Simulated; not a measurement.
# Tb2Bi2, r2SCAN +U: a self-consistent calculation at fixed positions

Program: an electronic-structure code (development build), plane waves with its own PAW datasets. The cell is strained, with displaced atoms. It was generated, and needn't be a real material.

## Input

Lengths are in Å, energies in eV and positions fractional. Keys for the starting density, mixing and convergence are left out.

```yaml
crystal:
  lattice:
    - [-3.166828, 6.510522, 3.050018]
    - [3.247959, -0.016607, 3.164363]
    - [3.320183, 3.376354, -0.08883]
  atoms:
    - { symbol: Tb, position: [0.994908, 0.014031, 0.994846], spin: 6.0 }
    - { symbol: Tb, position: [0.490153, 0.484467, 0.976128], spin: -6.0 }
    - { symbol: Bi, position: [0.210946, 0.706282, 0.537607] }
    - { symbol: Bi, position: [0.73615, 0.224985, 0.54387] }
kpoints:
  mp_grid: { grid: [3, 5, 5], shift: [0.5, 0.5, 0.0] }
magnetization:
  spin_polarized: true
scf:
  occupations: { method: fermi_dirac }
hamiltonian:
  pseudopotentials: { kind: paw }
  xc: r2scan
  hubbard:
    projectors: all-electron-ortho-atomic
    sites: [{ species: Tb, l: f, u_eff: 4.65 }]
basis:
  ecutwfc: 500
```

## Result

- Free energy: -44739.5314 eV per cell, -11184.8828 eV per atom (its zero depends on the PAW datasets)
- Energy extrapolated to zero smearing: -44739.5268 eV per cell
- Valence electrons: 68
- k-points at the start of the run: 38
- Spin: collinear
- Total spin moment of the cell: about 0.0 μB

Electrons near each atom are the smooth valence density's integral over a sphere (radii in Å: Tb 1.40, Bi 1.40). The spheres may overlap, only waves up to 11 Å⁻¹ are summed, and the values aren't ionic charges. The spin moments are the program's own, from other spheres that don't overlap.

| Atom | Electrons | Spin moment, μB |
|---|---|---|
| Tb 1 | 16.59 | 6.10 |
| Tb 2 | 16.52 | -6.13 |
| Bi 3 | 13.08 | 0.00 |
| Bi 4 | 13.06 | 0.01 |

Long-wave Fourier components of the smooth valence density, as its integral over the cell times exp(-iG·r), in electrons:

| h k l | d, Å | Re | Im |
|---|---|---|---|
| 1 0 0 | 7.340 | 2.12 | -0.15 |
| 1 0 1 | 4.071 | -1.75 | -1.84 |
| 0 1 1 | 3.941 | 2.03 | -4.18 |
| 0 1 0 | 3.881 | -1.12 | -2.77 |
| 0 0 1 | 3.867 | 7.28 | 7.59 |
| 1 -1 0 | 3.757 | 6.75 | 2.11 |
| 1 1 1 | 3.728 | 6.58 | 1.28 |
| 2 0 0 | 3.670 | 8.01 | -3.80 |
| 2 0 1 | 3.316 | 41.3 | 5.83 |
| 1 -1 -1 | 3.262 | 40.9 | 2.38 |
| 1 1 0 | 3.178 | 39.0 | 7.44 |
| 1 0 -1 | 3.008 | -0.79 | 0.63 |
| 2 -1 0 | 2.982 | -1.65 | 1.27 |
| 2 1 1 | 2.928 | -2.68 | -5.04 |

This state isn't known to be the ground state. An open f shell has many self-consistent states, and a run often ends in a higher one.
